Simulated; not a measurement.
# Rb2PtCl6, PBE: a self-consistent calculation at fixed positions

Program: an electronic-structure code (development build), plane waves with its own PAW datasets. The cell is disordered. It was generated, and needn't be a real material.

## Input

Lengths are in Å, energies in eV and positions fractional. Keys for the starting density, mixing and convergence are left out.

```yaml
crystal:
  lattice:
    - [7.175261, 0.5094, -0.738174]
    - [1.007106, 5.565792, 0.584467]
    - [0.458705, 0.968795, 6.438501]
  atoms:
    - { symbol: Rb, position: [0.24452, 0.684229, 0.161611] }
    - { symbol: Rb, position: [0.581527, 0.447955, 0.728063] }
    - { symbol: Pt, position: [0.511926, 0.03827, 0.355434] }
    - { symbol: Cl, position: [0.125725, 0.743669, 0.636304] }
    - { symbol: Cl, position: [0.806897, 0.870339, 0.768249] }
    - { symbol: Cl, position: [0.235883, 0.158428, 0.742605] }
    - { symbol: Cl, position: [0.128142, 0.156463, 0.375538] }
    - { symbol: Cl, position: [0.777594, 0.758024, 0.1634] }
    - { symbol: Cl, position: [0.777647, 0.30559, 0.309072] }
kpoints:
  mp_grid: { grid: [3, 4, 3], shift: [0.5, 0.5, 0.0] }
magnetization:
  spin_polarized: false
scf:
  occupations: { method: gaussian, width: 0.0133 }
  lower_state_search: "off"
hamiltonian:
  pseudopotentials: { kind: paw }
  xc: pbe
basis:
  ecutwfc: 420
```

## Result

- Free energy: -25535.7922 eV per cell, -2837.3102 eV per atom (its zero depends on the PAW datasets)
- Energy extrapolated to zero smearing: -25535.7917 eV per cell
- Valence electrons: 78
- k-points at the start of the run: 18
- Spin: not polarised

Electrons near each atom are the smooth valence density's integral over a sphere (radii in Å: Rb 1.40, Pt 1.40, Cl 1.28). The spheres may overlap, only waves up to 11 Å⁻¹ are summed, and the values aren't ionic charges.

| Atom | Electrons |
|---|---|
| Rb 1 | 7.46 |
| Rb 2 | 7.46 |
| Pt 3 | 16.56 |
| Cl 4 | 6.12 |
| Cl 5 | 6.08 |
| Cl 6 | 6.11 |
| Cl 7 | 6.12 |
| Cl 8 | 6.08 |
| Cl 9 | 6.12 |

Long-wave Fourier components of the smooth valence density, as its integral over the cell times exp(-iG·r), in electrons:

| h k l | d, Å | Re | Im |
|---|---|---|---|
| 1 0 0 | 7.004 | -9.00 | 0.25 |
| 0 0 1 | 6.281 | -13.8 | -9.78 |
| 0 1 0 | 5.321 | 13.9 | 0.97 |
| 1 0 -1 | 4.891 | 2.70 | -4.40 |
| 1 1 0 | 4.856 | -6.73 | 4.88 |
| 0 1 1 | 4.744 | -12.3 | 1.09 |
| 1 0 1 | 4.487 | 7.31 | 8.90 |
| 1 1 1 | 4.247 | 2.24 | 10.7 |
| 1 -1 0 | 3.806 | -4.97 | -8.15 |
| 1 -1 -1 | 3.671 | 2.21 | -15.6 |
| 0 1 -1 | 3.605 | -6.36 | 16.3 |
| 1 1 -1 | 3.534 | 5.88 | -6.48 |
| 2 0 0 | 3.502 | -5.65 | -10.0 |
| 2 1 0 | 3.329 | 4.61 | -5.54 |

This state isn't known to be the ground state.
